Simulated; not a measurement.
# Ag3Nb, a composed functional: a self-consistent calculation at fixed positions

Program: an electronic-structure code (development build), plane waves with its own PAW datasets. The cell is a known structure type with other elements put in, at an estimated volume. It was generated, and needn't be a real material.

## Input

Lengths are in Å, energies in eV and positions fractional. Keys for the starting density, mixing and convergence are left out.

```yaml
crystal:
  lattice:
    - [0.0, 4.15112738, 0.0]
    - [4.15112738, 0.0, 0.0]
    - [2.07556369, 2.07556369, -4.21492466]
  atoms:
    - { symbol: Ag, position: [0.75, 0.25, 0.5] }
    - { symbol: Ag, position: [0.25, 0.75, 0.5] }
    - { symbol: Ag, position: [0.5, 0.5, 0.0] }
    - { symbol: Nb, position: [0.0, 0.0, 0.0], spin: 1.0 }
kpoints:
  mp_grid: { grid: [5, 5, 4], shift: [0, 0, 0] }
magnetization:
  spin_polarized: true
scf:
  occupations: { method: fermi_dirac, width: 0.0114 }
hamiltonian:
  pseudopotentials: { kind: paw }
  xc:
    exchange: pbe
    correlation: pbe
    exx: { coeff: 0.305, omega: 0.308 }
basis:
  ecutwfc: 420
```

## Result

- Free energy: -27336.3207 eV per cell, -6834.0802 eV per atom (its zero depends on the PAW datasets)
- Energy extrapolated to zero smearing: -27336.3204 eV per cell
- Valence electrons: 70
- k-points at the start of the run: 33
- Spin: collinear
- Total spin moment of the cell: about 2.1 μB

Electrons near each atom are the smooth valence density's integral over a sphere (radii in Å: Ag 1.40, Nb 1.40). The spheres may overlap, only waves up to 11 Å⁻¹ are summed, and the values aren't ionic charges. The spin moments are the program's own, from other spheres that don't overlap.

| Atom | Electrons | Spin moment, μB |
|---|---|---|
| Ag 1 | 18.18 | 0.05 |
| Ag 2 | 18.18 | 0.05 |
| Ag 3 | 18.19 | 0.08 |
| Nb 4 | 11.05 | 1.55 |

Long-wave Fourier components of the smooth valence density, as its integral over the cell times exp(-iG·r), in electrons:

| h k l | d, Å | Re | Im |
|---|---|---|---|
| 0 0 1 | 4.215 | -6.21 | 0.00 |
| 0 1 0 | 3.724 | -6.24 | 0.00 |
| 0 1 1 | 3.724 | -6.22 | 0.00 |
| 1 0 0 | 3.724 | -6.24 | 0.00 |
| 1 0 1 | 3.724 | -6.22 | 0.00 |
| 1 1 1 | 2.935 | -5.97 | 0.00 |
| 1 -1 0 | 2.935 | -6.00 | 0.00 |
| 1 1 0 | 2.409 | 36.3 | 0.00 |
| 1 1 2 | 2.409 | 36.4 | 0.00 |
| 1 -1 1 | 2.409 | 36.3 | 0.00 |
| 1 -1 -1 | 2.409 | 36.3 | 0.00 |
| 0 1 2 | 2.327 | -5.18 | 0.00 |
| 0 1 -1 | 2.327 | -5.21 | 0.00 |
| 1 0 2 | 2.327 | -5.18 | 0.00 |

This state isn't known to be the ground state.
